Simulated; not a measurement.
# NbCrF6, r2SCAN: a self-consistent calculation at fixed positions

Program: an electronic-structure code (development build), plane waves with its own PAW datasets. The cell is strained, with displaced atoms. It was generated, and needn't be a real material.

## Input

Lengths are in Å, energies in eV and positions fractional. Keys for the starting density, mixing and convergence are left out.

```yaml
crystal:
  lattice:
    - [0.010069, 5.511555, 0.008594]
    - [5.451034, 0.010069, 0.006953]
    - [2.725247, 2.754256, -4.167125]
  atoms:
    - { symbol: Nb, position: [0.001309, 0.982811, 0.017709] }
    - { symbol: Cr, position: [0.515771, 0.52826, 0.99558] }
    - { symbol: F, position: [0.268912, 0.245156, 0.987941] }
    - { symbol: F, position: [0.240022, 0.727341, 0.006485] }
    - { symbol: F, position: [0.786373, 0.743504, 0.973363] }
    - { symbol: F, position: [0.755428, 0.23108, 0.011203] }
    - { symbol: F, position: [0.241764, 0.230886, 0.565859] }
    - { symbol: F, position: [0.789852, 0.812704, 0.426229] }
kpoints:
  mp_grid: { grid: [4, 4, 4], shift: [0.5, 0.0, 0.0] }
magnetization:
  spin_polarized: true
scf:
  occupations: { method: fermi_dirac }
hamiltonian:
  pseudopotentials: { kind: paw }
  xc: r2scan
basis:
  ecutwfc: 500
```

## Result

- Free energy: -12810.2619 eV per cell, -1601.2827 eV per atom (its zero depends on the PAW datasets)
- Energy extrapolated to zero smearing: -12810.2565 eV per cell
- Valence electrons: 69
- k-points at the start of the run: 32
- Spin: collinear
- Total spin moment of the cell: about -3.0 μB

Electrons near each atom are the smooth valence density's integral over a sphere (radii in Å: Nb 1.40, Cr 1.40, F 0.96). The spheres may overlap, only waves up to 11 Å⁻¹ are summed, and the values aren't ionic charges. The spin moments are the program's own, from other spheres that don't overlap.

| Atom | Electrons | Spin moment, μB |
|---|---|---|
| Nb 1 | 12.88 | 0.33 |
| Cr 2 | 13.67 | -2.88 |
| F 3 | 6.80 | 0.03 |
| F 4 | 6.87 | 0.01 |
| F 5 | 6.87 | 0.00 |
| F 6 | 6.82 | 0.03 |
| F 7 | 6.80 | -0.03 |
| F 8 | 6.90 | -0.03 |

Long-wave Fourier components of the smooth valence density, as its integral over the cell times exp(-iG·r), in electrons:

| h k l | d, Å | Re | Im |
|---|---|---|---|
| 1 0 0 | 4.606 | 1.14 | 0.65 |
| 1 0 1 | 4.593 | 2.37 | -0.53 |
| 0 1 0 | 4.570 | 0.98 | 2.37 |
| 0 1 1 | 4.559 | -0.69 | 1.28 |
| 0 0 1 | 4.175 | 33.2 | -0.09 |
| 1 1 1 | 3.883 | 30.4 | -4.01 |
| 1 -1 0 | 3.869 | 30.7 | -0.77 |
| 1 1 0 | 2.849 | 5.44 | 3.46 |
| 1 -1 -1 | 2.838 | 4.65 | -2.49 |
| 1 1 2 | 2.837 | 5.73 | -1.77 |
| 1 -1 1 | 2.837 | 6.10 | -0.11 |
| 2 0 1 | 2.756 | 4.38 | -1.46 |
| 0 2 1 | 2.725 | 3.97 | -8.95 |
| 1 0 -1 | 2.488 | -6.84 | 2.08 |

This state isn't known to be the ground state.
